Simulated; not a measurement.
# C3GeH6, r2SCAN: a self-consistent calculation at fixed positions

Program: an electronic-structure code (development build), plane waves with its own PAW datasets. The system is an isolated atom, molecule or cluster in a periodic box.

## Input

Lengths are in Å, energies in eV and positions fractional. Keys for the starting density, mixing and convergence are left out.

```yaml
crystal:
  lattice:
    - [11.009577, 0.0, 0.0]
    - [0.0, 13.761966, 0.0]
    - [0.0, 0.0, 11.61905]
  atoms:
    - { symbol: C, position: [0.562101246, 0.641026902, 0.608952618] }
    - { symbol: C, position: [0.535175215, 0.570934286, 0.549026747] }
    - { symbol: Ge, position: [0.505181879, 0.451640165, 0.463895315] }
    - { symbol: C, position: [0.578953605, 0.339896377, 0.542195005] }
    - { symbol: H, position: [0.578716652, 0.707925137, 0.654057387] }
    - { symbol: H, position: [0.559314984, 0.461363103, 0.345942613] }
    - { symbol: H, position: [0.365093436, 0.436520668, 0.455813658] }
    - { symbol: H, position: [0.505927565, 0.292074863, 0.574811986] }
    - { symbol: H, position: [0.631400841, 0.365758894, 0.612753] }
    - { symbol: H, position: [0.634906564, 0.302288976, 0.485416614] }
kpoints:
  mp_grid: { grid: [1, 1, 1], shift: [0.0, 0.0, 0.0] }
magnetization:
  spin_polarized: false
scf:
  occupations: { method: fixed }
  lower_state_search: "off"
hamiltonian:
  pseudopotentials: { kind: paw }
  xc: r2scan
basis:
  ecutwfc: 500
```

## Result

- Free energy: -5151.2118 eV per cell, -515.1212 eV per atom (its zero depends on the PAW datasets)
- Valence electrons: 32
- k-points at the start of the run: 1
- Spin: not polarised

Electrons near each atom are the smooth valence density's integral over a sphere (radii in Å: C 1.06, Ge 1.40, H 0.66). The spheres may overlap, only waves up to 11 Å⁻¹ are summed, and the values aren't ionic charges.

| Atom | Electrons |
|---|---|
| C 1 | 4.43 |
| C 2 | 4.31 |
| Ge 3 | 13.64 |
| C 4 | 4.53 |
| H 5 | 0.85 |
| H 6 | 0.72 |
| H 7 | 0.68 |
| H 8 | 0.85 |
| H 9 | 0.90 |
| H 10 | 0.94 |

Long-wave Fourier components of the smooth valence density, as its integral over the cell times exp(-iG·r), in electrons:

| h k l | d, Å | Re | Im |
|---|---|---|---|
| 0 1 0 | 13.762 | -24.5 | -4.88 |
| 0 0 1 | 11.619 | -28.2 | 2.27 |
| 1 0 0 | 11.010 | -28.8 | 6.09 |
| 0 1 1 | 8.878 | 19.3 | 5.29 |
| 0 1 -1 | 8.878 | 24.5 | 5.23 |
| 1 1 0 | 8.597 | 23.2 | 0.57 |
| 1 -1 0 | 8.597 | 21.6 | -7.59 |
| 1 0 1 | 7.992 | 23.4 | -6.72 |
| 1 0 -1 | 7.992 | 27.7 | -3.28 |
| 1 1 1 | 6.911 | -17.5 | -2.29 |
| 1 1 -1 | 6.911 | -24.7 | -0.93 |
| 1 -1 1 | 6.911 | -20.4 | 7.44 |
| 1 -1 -1 | 6.911 | -17.9 | 7.15 |
| 0 2 0 | 6.881 | 9.68 | 6.64 |

This state isn't known to be the ground state.
